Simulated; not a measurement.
# AgLi2Pb, a composed functional: a self-consistent calculation at fixed positions

Program: an electronic-structure code (development build), plane waves with its own PAW datasets. The cell is strained, with displaced atoms. It was generated, and needn't be a real material.

## Input

Lengths are in Å, energies in eV and positions fractional. Keys for the starting density, mixing and convergence are left out.

```yaml
crystal:
  lattice:
    - [0.033181, 3.355232, 3.387575]
    - [3.370492, 0.024388, 3.396368]
    - [3.390892, 3.384424, 0.003989]
  atoms:
    - { symbol: Ag, position: [0.726253, 0.794432, 0.727315] }
    - { symbol: Li, position: [0.291276, 0.244042, 0.236177] }
    - { symbol: Pb, position: [0.006549, 0.943114, 0.008237] }
    - { symbol: Li, position: [0.483275, 0.559643, 0.458793] }
kpoints:
  mp_grid: { grid: [5, 5, 5], shift: [0.5, 0.0, 0.0] }
magnetization:
  spin_polarized: false
scf:
  occupations: { method: fermi_dirac, width: 0.0156 }
  lower_state_search: "off"
hamiltonian:
  pseudopotentials: { kind: paw }
  xc: { exchange: pbe, correlation: pbe }
basis:
  ecutwfc: 420
```

## Result

- Free energy: -19907.1818 eV per cell, -4976.7954 eV per atom (its zero depends on the PAW datasets)
- Energy extrapolated to zero smearing: -19907.1812 eV per cell
- Valence electrons: 39
- k-points at the start of the run: 63
- Spin: not polarised

Electrons near each atom are the smooth valence density's integral over a sphere (radii in Å: Ag 1.40, Li 1.40, Pb 1.40). The spheres may overlap, only waves up to 11 Å⁻¹ are summed, and the values aren't ionic charges.

| Atom | Electrons |
|---|---|
| Ag 1 | 18.09 |
| Li 2 | 2.68 |
| Pb 3 | 12.15 |
| Li 4 | 2.61 |

Long-wave Fourier components of the smooth valence density, as the integral over the cell of the density times exp(-iG·r), in electrons:

| h k l | d, Å | Re | Im |
|---|---|---|---|
| 1 1 1 | 3.916 | 7.50 | -10.2 |
| 0 0 1 | 3.910 | 5.48 | 11.5 |
| 0 1 0 | 3.878 | 11.0 | 16.1 |
| 1 0 0 | 3.864 | 4.54 | 11.9 |
| 1 1 0 | 3.390 | -5.59 | 4.30 |
| 0 1 1 | 3.364 | -5.51 | 3.90 |
| 1 0 1 | 3.357 | -4.82 | -3.64 |
| 1 1 2 | 2.395 | 18.9 | 3.10 |
| 1 2 1 | 2.392 | 17.6 | -0.21 |
| 0 1 -1 | 2.387 | 17.4 | -3.03 |
| 2 1 1 | 2.384 | 18.7 | 2.42 |
| 1 0 -1 | 2.383 | 18.9 | -0.67 |
| 1 -1 0 | 2.357 | 17.2 | 2.38 |
| 2 2 1 | 2.045 | 2.70 | 9.96 |

This state isn't known to be the ground state.
